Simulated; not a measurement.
# TlTb2Si4Al6, r2SCAN: a self-consistent calculation at fixed positions

Program: an electronic-structure code (development build), plane waves with its own PAW datasets. The cell is a known structure type with other elements put in, at an estimated volume. It was generated, and needn't be a real material.

## Input

Lengths are in Å, energies in eV and positions fractional. Keys for the starting density, mixing and convergence are left out.

```yaml
crystal:
  lattice:
    - [2.122435, 3.676165, 0.0]
    - [-2.122435, 3.676165, 0.0]
    - [0.0, -2.450777, 17.063897]
  atoms:
    - { symbol: Tl, position: [0.0, 0.0, 0.0] }
    - { symbol: Tb, position: [0.43416, 0.43426, 0.30258] }
    - { symbol: Tb, position: [0.56584, 0.56574, 0.69742] }
    - { symbol: Si, position: [0.13521, 0.13521, 0.40563] }
    - { symbol: Si, position: [0.86479, 0.86479, 0.59437] }
    - { symbol: Al, position: [0.68281, 0.68271, 0.04833] }
    - { symbol: Al, position: [0.31719, 0.31729, 0.95167] }
    - { symbol: Al, position: [0.81467, 0.81457, 0.44391] }
    - { symbol: Al, position: [0.18533, 0.18543, 0.55609] }
    - { symbol: Si, position: [0.73393, 0.73383, 0.20169] }
    - { symbol: Si, position: [0.26607, 0.26617, 0.79831] }
    - { symbol: Al, position: [0.05152, 0.05152, 0.15456] }
    - { symbol: Al, position: [0.94848, 0.94848, 0.84544] }
kpoints:
  mp_grid: { grid: [5, 5, 1], shift: [0.0, 0.0, 0.0] }
magnetization:
  spin_polarized: false
scf:
  occupations: { method: fermi_dirac }
  lower_state_search: standard
hamiltonian:
  pseudopotentials: { kind: paw }
  xc: r2scan
basis:
  ecutwfc: 500
```

## Result

- Free energy: -37161.7341 eV per cell, -2858.5949 eV per atom (its zero depends on the PAW datasets)
- Energy extrapolated to zero smearing: -37161.5446 eV per cell
- Valence electrons: 85
- k-points at the start of the run: 13
- Spin: not polarised

Electrons near each atom are the smooth valence density's integral over a sphere (radii in Å: Tl 1.40, Tb 1.40, Si 1.40, Al 1.40). The spheres may overlap, only waves up to 11 Å⁻¹ are summed, and the values aren't ionic charges.

| Atom | Electrons |
|---|---|
| Tl 1 | 11.97 |
| Tb 2 | 16.81 |
| Tb 3 | 16.81 |
| Si 4 | 3.49 |
| Si 5 | 3.49 |
| Al 6 | 2.26 |
| Al 7 | 2.26 |
| Al 8 | 2.11 |
| Al 9 | 2.11 |
| Si 10 | 3.42 |
| Si 11 | 3.42 |
| Al 12 | 2.08 |
| Al 13 | 2.08 |

Long-wave Fourier components of the smooth valence density, as its integral over the cell times exp(-iG·r), in electrons:

| h k l | d, Å | Re | Im |
|---|---|---|---|
| 0 0 1 | 17.064 | -0.18 | 0.00 |
| 0 0 2 | 8.532 | -13.0 | 0.00 |
| 0 0 3 | 5.688 | 31.0 | 0.00 |
| 0 0 4 | 4.266 | 14.2 | 0.00 |
| 0 1 0 | 3.667 | -12.2 | 0.00 |
| 1 0 0 | 3.667 | -12.2 | 0.00 |
| 1 1 -1 | 3.667 | -12.2 | 0.00 |
| 0 1 -1 | 3.639 | 21.3 | 0.00 |
| 1 0 -1 | 3.639 | 21.3 | 0.00 |
| 1 1 0 | 3.639 | 21.3 | 0.00 |
| 0 1 1 | 3.533 | 5.93 | 0.00 |
| 1 0 1 | 3.533 | 5.92 | 0.00 |
| 1 1 -2 | 3.533 | 5.92 | 0.00 |
| 0 1 -2 | 3.460 | 17.2 | 0.00 |

This state isn't known to be the ground state.
